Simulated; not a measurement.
# V2Te2, r2SCAN +U: a self-consistent calculation at fixed positions

Program: an electronic-structure code (development build), plane waves with its own PAW datasets. The cell is a known structure type with other elements put in, at an estimated volume. It was generated, and needn't be a real material.

## Input

Lengths are in Å, energies in eV and positions fractional. Keys for the starting density, mixing and convergence are left out.

```yaml
crystal:
  lattice:
    - [5.77267639, 2.8863382, 2.8863382]
    - [2.8863382, 5.77267639, 2.8863382]
    - [2.8863382, 2.8863382, 5.77267639]
  atoms:
    - { symbol: V, position: [0.0, 0.0, 0.0], spin: 3.0 }
    - { symbol: V, position: [0.5, 0.5, 0.5], spin: 3.0 }
    - { symbol: Te, position: [0.25, 0.25, 0.25] }
    - { symbol: Te, position: [0.75, 0.75, 0.75] }
kpoints:
  mp_grid: { grid: [5, 5, 5], shift: [0.5, 0.5, 0.5] }
magnetization:
  spin_polarized: true
scf:
  occupations: { method: gaussian, width: 0.0487 }
  lower_state_search: full
hamiltonian:
  pseudopotentials: { kind: paw }
  xc: r2scan
  hubbard:
    projectors: all-electron-ortho-atomic
    sites: [{ species: V, l: d, u_eff: 1.6 }]
basis:
  ecutwfc: 500
```

## Result

- Free energy: -19824.6006 eV per cell, -4956.1502 eV per atom (its zero depends on the PAW datasets)
- Energy extrapolated to zero smearing: -19824.6006 eV per cell
- Valence electrons: 58
- k-points at the start of the run: 63 (the crystal's symmetry wasn't imposed)
- Spin: collinear
- Total spin moment of the cell: about 0.0 μB

Electrons near each atom are the smooth valence density's integral over a sphere (radii in Å: V 1.40, Te 1.40). The spheres may overlap, only waves up to 11 Å⁻¹ are summed, and the values aren't ionic charges. The spin moments are the program's own, from other spheres that don't overlap.

| Atom | Electrons | Spin moment, μB |
|---|---|---|
| V 1 | 11.78 | -2.76 |
| V 2 | 11.78 | 2.76 |
| Te 3 | 14.32 | 0.00 |
| Te 4 | 14.32 | 0.00 |

Long-wave Fourier components of the smooth valence density, as the integral over the cell of the density times exp(-iG·r), in electrons:

| h k l | d, Å | Re | Im |
|---|---|---|---|
| 2 2 2 | 3.333 | -2.70 | 0.00 |
| 0 1 1 | 3.333 | -2.74 | 0.00 |
| 1 1 0 | 3.333 | -2.74 | 0.00 |
| 1 0 1 | 3.333 | -2.74 | 0.00 |
| 1 2 1 | 2.886 | 34.4 | 0.00 |
| 1 1 2 | 2.886 | 34.4 | 0.00 |
| 2 1 1 | 2.886 | 34.4 | 0.00 |
| 2 3 3 | 2.041 | 24.2 | 0.00 |
| 3 3 2 | 2.041 | 24.2 | 0.00 |
| 3 2 3 | 2.041 | 24.2 | 0.00 |
| 0 1 -1 | 2.041 | 24.2 | 0.00 |
| 1 0 -1 | 2.041 | 24.2 | 0.00 |
| 1 -1 0 | 2.041 | 24.2 | 0.00 |
| 3 4 3 | 1.740 | 0.08 | 0.00 |

This state isn't known to be the ground state.
